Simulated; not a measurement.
# Li4Ca4B4, r2SCAN: a self-consistent calculation at fixed positions

Program: an electronic-structure code (development build), plane waves with its own PAW datasets. The cell is a known structure type with other elements put in, then strained and with its atoms displaced. It was generated, and needn't be a real material.

## Input

Lengths are in Å, energies in eV and positions fractional. Keys for the starting density, mixing and convergence are left out.

```yaml
crystal:
  lattice:
    - [-0.057461, 5.124826, 3.236754]
    - [0.062527, -5.301695, 3.501479]
    - [5.901576, 0.019841, -3.364782]
  atoms:
    - { symbol: Li, position: [0.501291, 0.494359, 0.992142] }
    - { symbol: Li, position: [0.003982, 0.509449, 0.509336] }
    - { symbol: Li, position: [0.001909, 0.501611, 0.002862] }
    - { symbol: Li, position: [0.008345, 0.013622, 0.530214] }
    - { symbol: Ca, position: [0.493759, 0.264666, 0.519385] }
    - { symbol: Ca, position: [0.216426, 0.974168, 0.975885] }
    - { symbol: Ca, position: [0.472509, 0.737221, 0.48409] }
    - { symbol: Ca, position: [0.775298, 0.998396, 0.011366] }
    - { symbol: B, position: [0.1791, 0.276456, 0.227593] }
    - { symbol: B, position: [0.553718, 0.962658, 0.261363] }
    - { symbol: B, position: [0.8033, 0.709255, 0.766321] }
    - { symbol: B, position: [0.455652, 0.045695, 0.752669] }
kpoints:
  mp_grid: { grid: [4, 4, 3], shift: [0.5, 0.5, 0.0] }
magnetization:
  spin_polarized: false
scf:
  occupations: { method: methfessel_paxton, width: 0.0286 }
  lower_state_search: "off"
hamiltonian:
  pseudopotentials: { kind: paw }
  xc: r2scan
basis:
  ecutwfc: 500
```

## Result

- Free energy: -8720.4076 eV per cell, -726.7006 eV per atom (its zero depends on the PAW datasets)
- Energy extrapolated to zero smearing: -8720.4077 eV per cell
- Valence electrons: 64
- k-points at the start of the run: 24
- Spin: not polarised

Electrons near each atom are the smooth valence density's integral over a sphere (radii in Å: Li 1.40, Ca 1.40, B 1.15). The spheres may overlap, only waves up to 11 Å⁻¹ are summed, and the values aren't ionic charges.

| Atom | Electrons |
|---|---|
| Li 1 | 2.52 |
| Li 2 | 2.54 |
| Li 3 | 2.57 |
| Li 4 | 2.58 |
| Ca 5 | 8.84 |
| Ca 6 | 9.03 |
| Ca 7 | 8.84 |
| Ca 8 | 9.07 |
| B 9 | 2.64 |
| B 10 | 2.49 |
| B 11 | 2.69 |
| B 12 | 2.55 |

Long-wave Fourier components of the smooth valence density, as its integral over the cell times exp(-iG·r), in electrons:

| h k l | d, Å | Re | Im |
|---|---|---|---|
| 0 0 1 | 5.903 | 0.59 | 1.61 |
| 0 1 0 | 5.227 | 13.4 | 1.08 |
| 1 -1 0 | 5.207 | 1.95 | -0.13 |
| 0 1 -1 | 5.172 | 13.9 | 0.58 |
| 1 0 -1 | 5.027 | 15.3 | 1.72 |
| 1 0 0 | 4.982 | -10.5 | -1.50 |
| 1 -1 -1 | 3.950 | -5.82 | -0.78 |
| 1 -1 1 | 3.861 | 9.19 | 0.35 |
| 1 1 -1 | 3.366 | 1.48 | -0.07 |
| 0 1 1 | 3.275 | 7.67 | 1.37 |
| 0 1 -2 | 3.235 | 7.91 | 0.43 |
| 1 0 -2 | 3.223 | -5.77 | -0.28 |
| 1 0 1 | 3.188 | 9.45 | 1.49 |
| 1 -2 0 | 3.062 | 11.4 | 1.78 |

This state isn't known to be the ground state.
